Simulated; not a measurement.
# O4Au2Al, r2SCAN: a self-consistent calculation at fixed positions

Program: an electronic-structure code (development build), plane waves with its own PAW datasets. The cell is a crystal's, with a point defect. It was generated, and needn't be a real material.

## Input

Lengths are in Å, energies in eV and positions fractional. Keys for the starting density, mixing and convergence are left out.

```yaml
crystal:
  lattice:
    - [2.992317, 0.01174, 0.004371]
    - [-1.485992, 2.55593, 0.001082]
    - [0.018719, 0.01616, 12.750904]
  atoms:
    - { symbol: O, position: [0.318154, 0.645147, 0.080603] }
    - { symbol: O, position: [0.599121, 0.276059, 0.568074] }
    - { symbol: O, position: [0.36061, 0.738075, 0.399803] }
    - { symbol: O, position: [0.700094, 0.441062, 0.941351] }
    - { symbol: Au, position: [0.364019, 0.739023, 0.237237] }
    - { symbol: Au, position: [0.816276, 0.341908, 0.747362] }
    - { symbol: Al, position: [0.966976, 0.959891, 0.021955] }
kpoints:
  mp_grid: { grid: [7, 7, 2], shift: [0.0, 0.5, 0.5] }
magnetization:
  spin_polarized: false
scf:
  occupations: { method: fermi_dirac }
  lower_state_search: "off"
hamiltonian:
  pseudopotentials: { kind: paw }
  xc: r2scan
basis:
  ecutwfc: 500
```

## Result

- Free energy: -29132.7305 eV per cell, -4161.8186 eV per atom (its zero depends on the PAW datasets)
- Energy extrapolated to zero smearing: -29132.6083 eV per cell
- Valence electrons: 65
- k-points at the start of the run: 49
- Spin: not polarised

Electrons near each atom are the smooth valence density's integral over a sphere (radii in Å: O 0.95, Au 1.40, Al 1.40). The spheres may overlap, only waves up to 11 Å⁻¹ are summed, and the values aren't ionic charges.

| Atom | Electrons |
|---|---|
| O 1 | 5.93 |
| O 2 | 5.10 |
| O 3 | 5.22 |
| O 4 | 5.78 |
| Au 5 | 17.93 |
| Au 6 | 17.53 |
| Al 7 | 4.05 |

Long-wave Fourier components of the smooth valence density, as its integral over the cell times exp(-iG·r), in electrons:

| h k l | d, Å | Re | Im |
|---|---|---|---|
| 0 0 1 | 12.751 | 4.34 | -2.04 |
| 0 0 2 | 6.375 | -18.8 | -3.54 |
| 0 0 3 | 4.250 | 1.08 | -1.27 |
| 0 0 4 | 3.188 | 18.6 | 3.22 |
| 1 0 0 | 2.593 | -10.8 | 1.17 |
| 1 -1 0 | 2.575 | -23.2 | 4.21 |
| 0 1 0 | 2.562 | -13.1 | 3.46 |
| 0 0 5 | 2.550 | 4.83 | 5.42 |
| 1 0 1 | 2.543 | -20.5 | 10.9 |
| 1 0 -1 | 2.539 | 23.7 | -10.9 |
| 1 -1 1 | 2.525 | 16.0 | -0.26 |
| 1 -1 -1 | 2.523 | -12.9 | 1.91 |
| 0 1 1 | 2.513 | 18.8 | -2.19 |
| 0 1 -1 | 2.510 | -28.1 | 7.61 |

This state isn't known to be the ground state.
